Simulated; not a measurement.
# Ag3Fe2NiTe6, r2SCAN: a self-consistent calculation at fixed positions

Program: an electronic-structure code (development build), plane waves with its own PAW datasets. The cell is a crystal's, with a point defect. It was generated, and needn't be a real material.

## Input

Lengths are in Å, energies in eV and positions fractional. Keys for the starting density, mixing and convergence are left out.

```yaml
crystal:
  lattice:
    - [3.887523, 6.796629, -0.048419]
    - [-3.70131, 6.689119, -0.0122]
    - [-0.027116, -0.026203, 5.780563]
  atoms:
    - { symbol: Ag, position: [0.017344, 0.011976, 0.00016] }
    - { symbol: Fe, position: [0.491637, 0.505662, 0.47634] }
    - { symbol: Ni, position: [0.987313, 0.488974, 0.496212] }
    - { symbol: Fe, position: [0.491475, 0.978638, 0.489809] }
    - { symbol: Te, position: [0.181217, 0.666553, 0.760598] }
    - { symbol: Te, position: [0.178554, 0.143833, 0.741689] }
    - { symbol: Te, position: [0.667848, 0.167042, 0.708593] }
    - { symbol: Te, position: [0.799997, 0.354013, 0.246386] }
    - { symbol: Te, position: [0.32947, 0.824676, 0.246723] }
    - { symbol: Te, position: [0.817991, 0.823662, 0.198489] }
    - { symbol: Ag, position: [0.319562, 0.316942, 0.239761] }
    - { symbol: Ag, position: [0.66969, 0.669666, 0.753118] }
kpoints:
  mp_grid: { grid: [3, 3, 3], shift: [0.0, 0.0, 0.0] }
magnetization:
  spin_polarized: false
scf:
  occupations: { method: fermi_dirac }
  lower_state_search: "off"
hamiltonian:
  pseudopotentials: { kind: paw }
  xc: r2scan
basis:
  ecutwfc: 500
```

## Result

- Free energy: -79591.6245 eV per cell, -6632.6354 eV per atom (its zero depends on the PAW datasets)
- Energy extrapolated to zero smearing: -79591.3850 eV per cell
- Valence electrons: 203
- k-points at the start of the run: 14
- Spin: not polarised

Electrons near each atom are the smooth valence density's integral over a sphere (radii in Å: Ag 1.40, Fe 1.40, Ni 1.38, Te 1.40). The spheres may overlap, only waves up to 11 Å⁻¹ are summed, and the values aren't ionic charges.

| Atom | Electrons |
|---|---|
| Ag 1 | 18.43 |
| Fe 2 | 15.72 |
| Ni 3 | 17.38 |
| Fe 4 | 15.58 |
| Te 5 | 14.04 |
| Te 6 | 14.15 |
| Te 7 | 14.04 |
| Te 8 | 14.12 |
| Te 9 | 14.19 |
| Te 10 | 13.99 |
| Ag 11 | 17.91 |
| Ag 12 | 17.96 |

Long-wave Fourier components of the smooth valence density, as its integral over the cell times exp(-iG·r), in electrons:

| h k l | d, Å | Re | Im |
|---|---|---|---|
| 1 1 0 | 6.741 | -3.85 | -11.0 |
| 1 0 0 | 6.692 | -2.82 | -2.02 |
| 0 1 0 | 6.534 | -2.49 | 2.30 |
| 0 0 1 | 5.780 | -25.5 | -3.21 |
| 1 1 -1 | 4.407 | 22.2 | 1.23 |
| 1 0 -1 | 4.402 | 33.8 | -4.82 |
| 1 1 1 | 4.369 | 31.1 | 5.57 |
| 1 0 1 | 4.347 | 24.4 | 1.88 |
| 0 1 1 | 4.337 | 22.7 | 8.61 |
| 0 1 -1 | 4.321 | 36.4 | 0.00 |
| 2 1 0 | 3.915 | 4.95 | -4.87 |
| 1 2 0 | 3.820 | 10.1 | -2.79 |
| 1 -1 0 | 3.793 | 6.73 | -3.03 |
| 2 2 0 | 3.370 | 17.8 | 0.57 |

This state isn't known to be the ground state.
